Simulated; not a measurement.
# Au3Sn, r2SCAN with spin-orbit coupling: a self-consistent calculation at fixed positions

Program: an electronic-structure code (development build), plane waves with its own PAW datasets. The cell is a known structure type with other elements put in, then strained and with its atoms displaced. It was generated, and needn't be a real material.

## Input

Lengths are in Å, energies in eV and positions fractional. Keys for the starting density, mixing and convergence are left out.

```yaml
crystal:
  lattice:
    - [-0.0257, 3.362121, 3.343161]
    - [3.362826, -0.014861, 3.332322]
    - [3.353621, 3.342077, -0.005656]
  atoms:
    - { symbol: Au, position: [0.510758, 0.485992, 0.515808] }
    - { symbol: Sn, position: [0.003639, 0.01708, 0.974789] }
    - { symbol: Au, position: [0.249929, 0.271278, 0.236337] }
    - { symbol: Au, position: [0.759353, 0.766747, 0.747708] }
kpoints:
  mp_grid: { grid: [5, 5, 5], shift: [0.0, 0.5, 0.5] }
magnetization:
  noncollinear: true
  spin_orbit: true
scf:
  occupations: { method: fermi_dirac }
hamiltonian:
  pseudopotentials: { kind: paw_fr }
  xc: r2scan
basis:
  ecutwfc: 500
```

## Result

- Free energy: -45443.8219 eV per cell, -11360.9555 eV per atom (its zero depends on the PAW datasets)
- Energy extrapolated to zero smearing: -45443.7982 eV per cell
- Valence electrons: 71
- k-points at the start of the run: 63
- Spin: spinor wavefunctions, with every site's spin moment under 0.01 μB

Electrons near each atom are the smooth valence density's integral over a sphere (radii in Å: Au 1.40, Sn 1.40). The spheres may overlap, only waves up to 11 Å⁻¹ are summed, and the values aren't ionic charges.

| Atom | Electrons |
|---|---|
| Au 1 | 17.84 |
| Sn 2 | 12.22 |
| Au 3 | 17.87 |
| Au 4 | 17.87 |

Long-wave Fourier components of the smooth valence density, as its integral over the cell times exp(-iG·r), in electrons:

| h k l | d, Å | Re | Im |
|---|---|---|---|
| 1 0 0 | 3.898 | -3.44 | 0.70 |
| 0 1 0 | 3.881 | -4.69 | -2.24 |
| 0 0 1 | 3.867 | -3.34 | 2.98 |
| 1 1 1 | 3.859 | -5.67 | 1.52 |
| 0 1 1 | 3.371 | -3.90 | 2.10 |
| 1 0 1 | 3.359 | -4.16 | -1.48 |
| 1 1 0 | 3.341 | -3.73 | 2.91 |
| 1 -1 0 | 2.392 | 33.8 | 0.77 |
| 1 0 -1 | 2.379 | 33.7 | -2.31 |
| 2 1 1 | 2.370 | 33.4 | -3.61 |
| 1 1 2 | 2.367 | 33.3 | -1.32 |
| 1 2 1 | 2.367 | 33.1 | -4.35 |
| 0 1 -1 | 2.367 | 32.9 | -3.03 |
| 1 -1 -1 | 2.039 | -2.05 | 0.01 |

This state isn't known to be the ground state.
